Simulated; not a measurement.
# SrFe2As2, a composed functional: a self-consistent calculation at fixed positions

Program: an electronic-structure code (development build), plane waves with its own PAW datasets. The cell is strained, with displaced atoms. It was generated, and needn't be a real material.

## Input

Lengths are in Å, energies in eV and positions fractional. Keys for the starting density, mixing and convergence are left out.

```yaml
crystal:
  lattice:
    - [-2.70863, 2.794976, -0.007085]
    - [-0.08664, 2.691591, 6.077248]
    - [2.640567, 2.726163, -0.054817]
  atoms:
    - { symbol: Sr, position: [0.976028, 0.000912, 0.013753] }
    - { symbol: Fe, position: [0.734129, 0.517432, 0.251487] }
    - { symbol: Fe, position: [0.25731, 0.496593, 0.78208] }
    - { symbol: As, position: [0.645626, 0.740909, 0.659232] }
    - { symbol: As, position: [0.324351, 0.293589, 0.354567] }
kpoints:
  mp_grid: { grid: [5, 3, 5], shift: [0.0, 0.0, 0.0] }
magnetization:
  spin_polarized: false
scf:
  occupations: { method: fermi_dirac }
  lower_state_search: "off"
hamiltonian:
  pseudopotentials: { kind: paw }
  xc:
    exchange: { pbe: { weight: 1.0, kappa: 0.825, mu: 0.1636 } }
    correlation: lda
basis:
  ecutwfc: 420
```

## Result

- Free energy: -22260.9965 eV per cell, -4452.1993 eV per atom (its zero depends on the PAW datasets)
- Energy extrapolated to zero smearing: -22260.9162 eV per cell
- Valence electrons: 72
- k-points at the start of the run: 38
- Spin: not polarised

Electrons near each atom are the smooth valence density's integral over a sphere (radii in Å: Sr 1.40, Fe 1.40, As 1.40). The spheres may overlap, only waves up to 11 Å⁻¹ are summed, and the values aren't ionic charges.

| Atom | Electrons |
|---|---|
| Sr 1 | 8.11 |
| Fe 2 | 16.05 |
| Fe 3 | 16.08 |
| As 4 | 14.46 |
| As 5 | 14.58 |

Long-wave Fourier components of the smooth valence density, as its integral over the cell times exp(-iG·r), in electrons:

| h k l | d, Å | Re | Im |
|---|---|---|---|
| 0 1 0 | 6.106 | -25.8 | 1.73 |
| 1 0 0 | 3.710 | -8.27 | -0.31 |
| 1 1 0 | 3.703 | -11.2 | 1.08 |
| 0 0 1 | 3.651 | -4.92 | -0.18 |
| 0 1 1 | 3.593 | -11.0 | 2.02 |
| 0 2 0 | 3.053 | 8.64 | 2.12 |
| 1 -1 0 | 2.817 | 24.7 | 4.48 |
| 0 1 -1 | 2.815 | 18.0 | -1.02 |
| 1 2 0 | 2.808 | 20.4 | -1.32 |
| 1 1 1 | 2.759 | 1.17 | 1.85 |
| 0 2 1 | 2.736 | 18.1 | -4.19 |
| 1 0 -1 | 2.674 | 1.14 | 0.67 |
| 1 0 1 | 2.536 | 17.1 | -1.72 |
| 1 2 1 | 2.493 | 24.9 | -3.41 |

This state isn't known to be the ground state.
